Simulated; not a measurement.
# CoS2H, r2SCAN: a self-consistent calculation at fixed positions

Program: an electronic-structure code (development build), plane waves with its own PAW datasets. The cell is a known structure type with other elements put in, at an estimated volume. It was generated, and needn't be a real material.

## Input

Lengths are in Å, energies in eV and positions fractional. Keys for the starting density, mixing and convergence are left out.

```yaml
crystal:
  lattice:
    - [3.507778, 0.0, 0.0]
    - [-1.753889, 3.037829, 0.0]
    - [-1.753889, 1.01261, 5.471015]
  atoms:
    - { symbol: Co, position: [0.0, 0.0, 0.0] }
    - { symbol: S, position: [0.4051, 0.5949, 0.2153] }
    - { symbol: S, position: [0.5949, 0.4051, 0.7847] }
    - { symbol: H, position: [0.5, 0.5, 0.5] }
kpoints:
  mp_grid: { grid: [6, 6, 4], shift: [0.0, 0.0, 0.0] }
magnetization:
  spin_polarized: false
scf:
  occupations: { method: fermi_dirac }
  lower_state_search: "off"
hamiltonian:
  pseudopotentials: { kind: paw }
  xc: r2scan
basis:
  ecutwfc: 500
```

## Result

- Free energy: -6960.1671 eV per cell, -1740.0418 eV per atom (its zero depends on the PAW datasets)
- Energy extrapolated to zero smearing: -6960.1651 eV per cell
- Valence electrons: 30
- k-points at the start of the run: 47
- Spin: not polarised

Electrons near each atom are the smooth valence density's integral over a sphere (radii in Å: Co 1.39, S 1.32, H 0.66). The spheres may overlap, only waves up to 11 Å⁻¹ are summed, and the values aren't ionic charges.

| Atom | Electrons |
|---|---|
| Co 1 | 16.85 |
| S 2 | 5.46 |
| S 3 | 5.46 |
| H 4 | 0.70 |

Long-wave Fourier components of the smooth valence density, as its integral over the cell times exp(-iG·r), in electrons:

| h k l | d, Å | Re | Im |
|---|---|---|---|
| 0 0 1 | 5.471 | 16.5 | 0.00 |
| 0 1 0 | 2.987 | 7.69 | 0.00 |
| 1 0 0 | 2.987 | 7.69 | 0.00 |
| 1 -1 -1 | 2.987 | 7.69 | 0.00 |
| 0 1 1 | 2.849 | 14.6 | 0.00 |
| 1 0 -1 | 2.849 | 14.6 | 0.00 |
| 1 -1 0 | 2.849 | 14.6 | 0.00 |
| 0 0 2 | 2.736 | 8.49 | 0.00 |
| 1 0 1 | 2.442 | 9.18 | 0.00 |
| 1 -1 -2 | 2.442 | 9.18 | 0.00 |
| 0 1 -1 | 2.442 | 9.18 | 0.00 |
| 0 1 2 | 2.230 | 12.4 | 0.00 |
| 1 0 -2 | 2.230 | 12.4 | 0.00 |
| 1 -1 1 | 2.230 | 12.4 | 0.00 |

This state isn't known to be the ground state.
